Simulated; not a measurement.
# Tm2Sb2, PBEsol: a self-consistent calculation at fixed positions

Program: an electronic-structure code (development build), plane waves with its own PAW datasets. The cell is a known structure type with other elements put in, at an estimated volume. It was generated, and needn't be a real material.

## Input

Lengths are in Å, energies in eV and positions fractional. Keys for the starting density, mixing and convergence are left out.

```yaml
crystal:
  lattice:
    - [6.13009666, 3.06504833, 3.06504833]
    - [3.06504833, 6.13009666, 3.06504833]
    - [3.06504833, 3.06504833, 6.13009666]
  atoms:
    - { symbol: Tm, position: [0.0, 0.0, 0.0], spin: 2.0 }
    - { symbol: Tm, position: [0.5, 0.5, 0.5], spin: 2.0 }
    - { symbol: Sb, position: [0.25, 0.25, 0.25] }
    - { symbol: Sb, position: [0.75, 0.75, 0.75] }
kpoints:
  mp_grid: { grid: [5, 5, 5], shift: [0.0, 0.0, 0.0] }
magnetization:
  spin_polarized: true
scf:
  occupations: { method: fermi_dirac }
hamiltonian:
  pseudopotentials: { kind: paw }
  xc: pbesol
basis:
  ecutwfc: 420
```

## Result

- Free energy: -38411.1366 eV per cell, -9602.7842 eV per atom (its zero depends on the PAW datasets)
- Energy extrapolated to zero smearing: -38410.8404 eV per cell
- Valence electrons: 76
- k-points at the start of the run: 19
- Spin: collinear
- Total spin moment of the cell: about 3.0 μB

Electrons near each atom are the smooth valence density's integral over a sphere (radii in Å: Tm 1.40, Sb 1.40). The spheres may overlap, only waves up to 11 Å⁻¹ are summed, and the values aren't ionic charges. The spin moments are the program's own, from other spheres that don't overlap.

| Atom | Electrons | Spin moment, μB |
|---|---|---|
| Tm 1 | 20.81 | 1.44 |
| Tm 2 | 20.81 | 1.44 |
| Sb 3 | 13.21 | 0.02 |
| Sb 4 | 13.21 | 0.02 |

Long-wave Fourier components of the smooth valence density, as its integral over the cell times exp(-iG·r), in electrons:

| h k l | d, Å | Re | Im |
|---|---|---|---|
| 2 2 2 | 3.539 | 14.0 | 0.00 |
| 0 1 1 | 3.539 | 14.0 | 0.00 |
| 1 0 1 | 3.539 | 14.0 | 0.00 |
| 1 1 0 | 3.539 | 14.0 | 0.00 |
| 1 2 1 | 3.065 | 49.9 | 0.00 |
| 1 1 2 | 3.065 | 49.9 | 0.00 |
| 2 1 1 | 3.065 | 49.9 | 0.00 |
| 2 3 3 | 2.167 | 37.8 | 0.00 |
| 3 2 3 | 2.167 | 37.8 | 0.00 |
| 3 3 2 | 2.167 | 37.8 | 0.00 |
| 0 1 -1 | 2.167 | 37.8 | 0.00 |
| 1 0 -1 | 2.167 | 37.8 | 0.00 |
| 1 -1 0 | 2.167 | 37.8 | 0.00 |
| 3 3 4 | 1.848 | 11.0 | 0.00 |

A later search on this cell and these settings reached a state 3.4 meV per atom lower, so the state above isn't the ground state. An open f shell has many self-consistent states, and a run often ends in a higher one.
